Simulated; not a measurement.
# I4Au2O8, PBE: a self-consistent calculation at fixed positions

Program: an electronic-structure code (development build), plane waves with its own PAW datasets. The cell is a known structure type with other elements put in, then strained and with its atoms displaced. It was generated, and needn't be a real material.

## Input

Lengths are in Å, energies in eV and positions fractional. Keys for the starting density, mixing and convergence are left out.

```yaml
crystal:
  lattice:
    - [-0.091875, 0.171727, 6.53729]
    - [4.688697, -4.600081, 3.076308]
    - [4.758596, 4.578104, -3.210381]
  atoms:
    - { symbol: I, position: [0.324364, 0.853725, 0.506157] }
    - { symbol: I, position: [0.176622, 0.49405, 0.847093] }
    - { symbol: I, position: [0.679459, 0.144791, 0.505784] }
    - { symbol: I, position: [0.82577, 0.499693, 0.138382] }
    - { symbol: Au, position: [0.170992, 0.006528, 0.991394] }
    - { symbol: Au, position: [0.671824, 0.993948, 0.001983] }
    - { symbol: O, position: [0.239495, 0.120232, 0.30554] }
    - { symbol: O, position: [0.373191, 0.690424, 0.121033] }
    - { symbol: O, position: [0.035916, 0.899793, 0.695847] }
    - { symbol: O, position: [0.944484, 0.306092, 0.889963] }
    - { symbol: O, position: [0.737885, 0.692891, 0.891165] }
    - { symbol: O, position: [0.861619, 0.873709, 0.307839] }
    - { symbol: O, position: [0.567702, 0.311779, 0.124017] }
    - { symbol: O, position: [0.438854, 0.103347, 0.694199] }
kpoints:
  mp_grid: { grid: [4, 3, 3], shift: [0.0, 0.5, 0.0] }
magnetization:
  spin_polarized: false
scf:
  occupations: { method: fermi_dirac }
  lower_state_search: "off"
hamiltonian:
  pseudopotentials: { kind: paw }
  xc: pbe
basis:
  ecutwfc: 420
```

## Result

- Free energy: -60863.3241 eV per cell, -4347.3803 eV per atom (its zero depends on the PAW datasets)
- Energy extrapolated to zero smearing: -60863.1879 eV per cell
- Valence electrons: 154
- k-points at the start of the run: 19
- Spin: not polarised

Electrons near each atom are the smooth valence density's integral over a sphere (radii in Å: I 1.40, Au 1.40, O 0.95). The spheres may overlap, only waves up to 11 Å⁻¹ are summed, and the values aren't ionic charges.

| Atom | Electrons |
|---|---|
| I 1 | 14.74 |
| I 2 | 14.75 |
| I 3 | 14.73 |
| I 4 | 14.73 |
| Au 5 | 17.70 |
| Au 6 | 17.68 |
| O 7 | 5.36 |
| O 8 | 5.33 |
| O 9 | 5.41 |
| O 10 | 5.42 |
| O 11 | 5.42 |
| O 12 | 5.36 |
| O 13 | 5.35 |
| O 14 | 5.40 |

Long-wave Fourier components of the smooth valence density, as its integral over the cell times exp(-iG·r), in electrons:

| h k l | d, Å | Re | Im |
|---|---|---|---|
| 0 1 0 | 6.653 | 31.3 | -0.45 |
| 0 0 1 | 6.629 | 31.3 | 1.99 |
| 1 0 0 | 5.489 | 0.46 | 1.16 |
| 1 0 -1 | 5.442 | -0.89 | 0.55 |
| 1 1 0 | 5.301 | -1.90 | -2.04 |
| 1 1 -1 | 5.223 | -2.48 | -2.36 |
| 0 1 1 | 4.722 | -12.4 | 1.37 |
| 0 1 -1 | 4.670 | -13.6 | -2.06 |
| 1 -1 0 | 3.628 | -22.9 | -7.59 |
| 1 -1 -1 | 3.626 | 26.5 | 9.82 |
| 1 0 1 | 3.578 | 26.1 | 11.1 |
| 1 0 -2 | 3.539 | -26.5 | -8.88 |
| 1 1 1 | 3.535 | -25.2 | -11.7 |
| 1 2 0 | 3.468 | 22.7 | 8.15 |

This state isn't known to be the ground state.
